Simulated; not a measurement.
# Ta6P5, r2SCAN: a self-consistent calculation at fixed positions

Program: an electronic-structure code (development build), plane waves with its own PAW datasets. The cell is a known structure type with other elements put in, then strained and with its atoms displaced. It was generated, and needn't be a real material.

## Input

Lengths are in Å, energies in eV and positions fractional. Keys for the starting density, mixing and convergence are left out.

```yaml
crystal:
  lattice:
    - [6.238988, -0.01513, 0.058563]
    - [3.132598, -5.40713, 0.012384]
    - [2.024327, -0.023437, -5.669813]
  atoms:
    - { symbol: Ta, position: [0.930822, 0.672276, 0.19765] }
    - { symbol: Ta, position: [0.416561, 0.667042, 0.755712] }
    - { symbol: Ta, position: [0.112623, 0.322047, 0.760127] }
    - { symbol: Ta, position: [0.596624, 0.304835, 0.251945] }
    - { symbol: P, position: [0.180124, 0.671578, 0.492844] }
    - { symbol: P, position: [0.787818, 0.334705, 0.525683] }
    - { symbol: P, position: [0.353888, 0.325877, 0.995711] }
    - { symbol: P, position: [0.608584, 0.699173, 0.028512] }
    - { symbol: Ta, position: [0.25292, 0.977599, 0.307499] }
    - { symbol: Ta, position: [0.756572, 0.025144, 0.781838] }
    - { symbol: P, position: [0.472041, 0.01853, 0.529864] }
kpoints:
  mp_grid: { grid: [4, 4, 3], shift: [0.5, 0.5, 0.5] }
magnetization:
  spin_polarized: false
scf:
  occupations: { method: gaussian, width: 0.054 }
  lower_state_search: "off"
hamiltonian:
  pseudopotentials: { kind: paw }
  xc: r2scan
basis:
  ecutwfc: 500
```

## Result

- Free energy: -63463.4164 eV per cell, -5769.4015 eV per atom (its zero depends on the PAW datasets)
- Energy extrapolated to zero smearing: -63463.4104 eV per cell
- Valence electrons: 103
- k-points at the start of the run: 24
- Spin: not polarised

Electrons near each atom are the smooth valence density's integral over a sphere (radii in Å: Ta 1.40, P 1.39). The spheres may overlap, only waves up to 11 Å⁻¹ are summed, and the values aren't ionic charges.

| Atom | Electrons |
|---|---|
| Ta 1 | 11.04 |
| Ta 2 | 11.42 |
| Ta 3 | 11.26 |
| Ta 4 | 11.28 |
| P 5 | 5.24 |
| P 6 | 5.24 |
| P 7 | 5.38 |
| P 8 | 5.19 |
| Ta 9 | 11.56 |
| Ta 10 | 11.32 |
| P 11 | 5.39 |

Long-wave Fourier components of the smooth valence density, as its integral over the cell times exp(-iG·r), in electrons:

| h k l | d, Å | Re | Im |
|---|---|---|---|
| 0 0 1 | 5.689 | -0.96 | 1.60 |
| 0 1 0 | 5.399 | -0.25 | -1.24 |
| 1 1 0 | 5.180 | 1.36 | 2.80 |
| 1 0 0 | 5.169 | -6.10 | -2.64 |
| 1 1 1 | 4.543 | -4.95 | 5.90 |
| 1 0 1 | 4.517 | 1.64 | 4.77 |
| 0 1 1 | 3.929 | -2.12 | 1.49 |
| 0 1 -1 | 3.904 | -7.94 | 2.57 |
| 1 0 -1 | 3.378 | -1.20 | 5.38 |
| 1 1 -1 | 3.373 | -5.80 | 5.50 |
| 1 2 0 | 3.076 | 3.62 | -0.09 |
| 1 -1 0 | 3.069 | -4.38 | -0.25 |
| 2 1 1 | 3.058 | -6.49 | 0.54 |
| 2 1 0 | 2.948 | -29.7 | 5.73 |

This state isn't known to be the ground state.
